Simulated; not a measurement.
# IrAu3N, a composed functional: a self-consistent calculation at fixed positions

Program: an electronic-structure code (development build), plane waves with its own PAW datasets. The cell is a known structure type with other elements put in, then strained and with its atoms displaced. It was generated, and needn't be a real material.

## Input

Lengths are in Å, energies in eV and positions fractional. Keys for the starting density, mixing and convergence are left out.

```yaml
crystal:
  lattice:
    - [4.14087, 0.024993, -0.177187]
    - [0.024993, 4.398199, 0.069833]
    - [-0.177187, 0.069833, 4.190636]
  atoms:
    - { symbol: Ir, position: [0.008431, 0.999317, 0.991627], spin: 1.0 }
    - { symbol: Au, position: [0.00356, 0.50208, 0.490356] }
    - { symbol: Au, position: [0.484208, 0.003835, 0.504307] }
    - { symbol: Au, position: [0.491268, 0.502549, 0.003186] }
    - { symbol: "N", position: [0.509928, 0.501476, 0.500392] }
kpoints:
  mp_grid: { grid: [3, 3, 3], shift: [0, 0, 0] }
magnetization:
  spin_polarized: true
scf:
  occupations: { method: fermi_dirac, width: 0.1347 }
hamiltonian:
  pseudopotentials: { kind: paw }
  xc:
    exchange: hjs_pbesol
    correlation: pbesol
    exx: { coeff: 0.162, omega: 0.179 }
basis:
  ecutwfc: 420
```

## Result

The hybrid ran on the mesh above. Its free energy and density were then corrected to a 4×4×4 mesh, by adding the change that a PBEsol run showed between the two meshes.

- Free energy: -51294.3879 eV per cell, -10258.8776 eV per atom (its zero depends on the PAW datasets)
- Valence electrons: 79
- k-points at the start of the run: 14
- Spin: collinear, with every site's spin moment under 0.01 μB

Electrons near each atom are the smooth valence density's integral over a sphere (radii in Å: Ir 1.40, Au 1.40, N 1.02). The spheres may overlap, only waves up to 11 Å⁻¹ are summed, and the values aren't ionic charges.

| Atom | Electrons |
|---|---|
| Ir 1 | 15.69 |
| Au 2 | 18.06 |
| Au 3 | 17.94 |
| Au 4 | 18.03 |
| N 5 | 4.97 |

Long-wave Fourier components of the smooth valence density, as its integral over the cell times exp(-iG·r), in electrons:

| h k l | d, Å | Re | Im |
|---|---|---|---|
| 0 1 0 | 4.396 | -5.80 | 0.17 |
| 0 0 1 | 4.178 | -5.71 | -0.09 |
| 1 0 0 | 4.129 | -5.62 | -2.98 |
| 0 1 1 | 3.080 | 1.53 | 2.15 |
| 1 0 -1 | 3.071 | 1.49 | 0.31 |
| 1 1 0 | 3.031 | 1.52 | -0.75 |
| 1 -1 0 | 2.989 | 1.52 | -1.26 |
| 0 1 -1 | 2.979 | 1.43 | -1.43 |
| 1 0 1 | 2.819 | 1.33 | -0.23 |
| 1 -1 -1 | 2.534 | 34.7 | 0.93 |
| 1 1 -1 | 2.501 | 34.2 | 0.01 |
| 1 1 1 | 2.408 | 32.8 | 1.08 |
| 1 -1 1 | 2.339 | 31.5 | 1.88 |
| 0 2 0 | 2.198 | 33.6 | -0.86 |

This state isn't known to be the ground state.
